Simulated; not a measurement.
# Ho2Ag4, PBE: a self-consistent calculation at fixed positions

Program: an electronic-structure code (development build), plane waves with its own PAW datasets. The cell is a known structure type with other elements put in, at an estimated volume. It was generated, and needn't be a real material.

## Input

Lengths are in Å, energies in eV and positions fractional. Keys for the starting density, mixing and convergence are left out.

```yaml
crystal:
  lattice:
    - [2.1368996, 6.41069781, -5.22429897]
    - [4.27379821, 0.0, 0.0]
    - [-2.1368996, 2.1368986, 5.22429897]
  atoms:
    - { symbol: Ho, position: [0.0, 0.0, 0.0], spin: 4.0 }
    - { symbol: Ho, position: [0.5, 0.0, 0.5], spin: -4.0 }
    - { symbol: Ag, position: [0.125, 0.25, 0.625] }
    - { symbol: Ag, position: [0.625, 0.25, 0.125] }
    - { symbol: Ag, position: [0.375, 0.75, 0.875] }
    - { symbol: Ag, position: [0.875, 0.75, 0.375] }
kpoints:
  mp_grid: { grid: [3, 5, 4], shift: [0.0, 0.0, 0.0] }
magnetization:
  spin_polarized: true
scf:
  occupations: { method: fermi_dirac }
hamiltonian:
  pseudopotentials: { kind: paw }
  xc: pbe
basis:
  ecutwfc: 420
```

## Result

- Free energy: -53000.5349 eV per cell, -8833.4225 eV per atom (its zero depends on the PAW datasets)
- Energy extrapolated to zero smearing: -53000.3822 eV per cell
- Valence electrons: 118
- k-points at the start of the run: 31
- Spin: collinear
- Total spin moment of the cell: about 0.0 μB

Electrons near each atom are the smooth valence density's integral over a sphere (radii in Å: Ho 1.40, Ag 1.40). The spheres may overlap, only waves up to 11 Å⁻¹ are summed, and the values aren't ionic charges. The spin moments are the program's own, from other spheres that don't overlap.

| Atom | Electrons | Spin moment, μB |
|---|---|---|
| Ho 1 | 18.72 | 3.36 |
| Ho 2 | 18.72 | -3.36 |
| Ag 3 | 17.93 | 0.00 |
| Ag 4 | 17.93 | 0.00 |
| Ag 5 | 17.93 | 0.00 |
| Ag 6 | 17.93 | 0.00 |

Long-wave Fourier components of the smooth valence density, as its integral over the cell times exp(-iG·r), in electrons:

| h k l | d, Å | Re | Im |
|---|---|---|---|
| 1 0 -1 | 5.224 | -30.9 | 0.00 |
| 2 0 0 | 3.956 | 31.4 | 0.00 |
| 0 1 0 | 3.956 | 31.4 | 0.00 |
| 1 1 -1 | 3.956 | 31.4 | 0.00 |
| 1 0 1 | 3.956 | 31.4 | 0.00 |
| 1 -1 1 | 3.022 | -23.2 | 0.00 |
| 2 1 0 | 3.022 | -23.2 | 0.00 |
| 3 0 -1 | 2.700 | 25.2 | 0.00 |
| 2 1 -2 | 2.700 | 25.2 | 0.00 |
| 1 -1 -1 | 2.700 | 25.2 | 0.00 |
| 0 0 2 | 2.700 | 25.2 | 0.00 |
| 3 1 -1 | 2.616 | 69.7 | 0.00 |
| 2 -1 0 | 2.616 | 69.7 | 0.00 |
| 0 1 -2 | 2.616 | 69.7 | 0.00 |

This state isn't known to be the ground state. An open f shell has many self-consistent states, and a run often ends in a higher one.
